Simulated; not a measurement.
# MnO3Sr, PBE +U: a self-consistent calculation at fixed positions

Program: an electronic-structure code (development build), plane waves with its own PAW datasets. The cell is a known structure type with other elements put in, at an estimated volume. It was generated, and needn't be a real material.

## Input

Lengths are in Å, energies in eV and positions fractional. Keys for the starting density, mixing and convergence are left out.

```yaml
crystal:
  lattice:
    - [3.739631, 0.0, 0.0]
    - [0.0, 3.739631, 0.0]
    - [0.0, 0.0, 3.739631]
  atoms:
    - { symbol: Mn, position: [0.0, 0.0, 0.0], spin: -1.1 }
    - { symbol: O, position: [0.5, 0.0, 0.0], spin: 0.6 }
    - { symbol: O, position: [0.0, 0.5, 0.0], spin: 0.6 }
    - { symbol: O, position: [0.0, 0.0, 0.5], spin: 0.6 }
    - { symbol: Sr, position: [0.5, 0.5, 0.5], spin: 0.6 }
kpoints:
  mp_grid: { grid: [5, 5, 5], shift: [0.5, 0.5, 0.5] }
magnetization:
  spin_polarized: true
scf:
  occupations: { method: gaussian, width: 0.0142 }
hamiltonian:
  pseudopotentials: { kind: paw }
  xc: pbe
  hubbard:
    projectors: all-electron-ortho-atomic
    sites: [{ species: Mn, l: d, u_eff: 5.07 }]
basis:
  ecutwfc: 420
```

## Result

- Free energy: -9145.4406 eV per cell, -1829.0881 eV per atom (its zero depends on the PAW datasets)
- Energy extrapolated to zero smearing: -9145.4406 eV per cell
- Valence electrons: 43
- k-points at the start of the run: 10
- Spin: collinear
- Total spin moment of the cell: about -3.0 μB

Electrons near each atom are the smooth valence density's integral over a sphere (radii in Å: Mn 1.40, O 0.95, Sr 1.40). The spheres may overlap, only waves up to 11 Å⁻¹ are summed, and the values aren't ionic charges. The spin moments are the program's own, from other spheres that don't overlap.

| Atom | Electrons | Spin moment, μB |
|---|---|---|
| Mn 1 | 16.10 | -2.68 |
| O 2 | 5.78 | 0.04 |
| O 3 | 5.78 | 0.04 |
| O 4 | 5.78 | 0.04 |
| Sr 5 | 8.19 | -0.01 |

Eigenvalues of the Hubbard occupation matrices (spin up; spin down):

- Mn 1 3d: 0.14 0.14 0.14 0.29 0.29; 0.52 0.52 1.00 1.00 1.00

Long-wave Fourier components of the smooth valence density, as its integral over the cell times exp(-iG·r), in electrons:

| h k l | d, Å | Re | Im |
|---|---|---|---|
| 0 0 1 | 3.740 | 10.5 | 0.00 |
| 0 1 0 | 3.740 | 10.5 | 0.00 |
| 1 0 0 | 3.740 | 10.5 | 0.00 |
| 0 1 1 | 2.644 | 9.15 | 0.00 |
| 0 1 -1 | 2.644 | 9.15 | 0.00 |
| 1 0 1 | 2.644 | 9.15 | 0.00 |
| 1 0 -1 | 2.644 | 9.15 | 0.00 |
| 1 1 0 | 2.644 | 9.15 | 0.00 |
| 1 -1 0 | 2.644 | 9.15 | 0.00 |
| 1 1 1 | 2.159 | -4.86 | 0.00 |
| 1 1 -1 | 2.159 | -4.86 | 0.00 |
| 1 -1 1 | 2.159 | -4.86 | 0.00 |
| 1 -1 -1 | 2.159 | -4.86 | 0.00 |
| 0 0 2 | 1.870 | 17.1 | 0.00 |

This state isn't known to be the ground state.
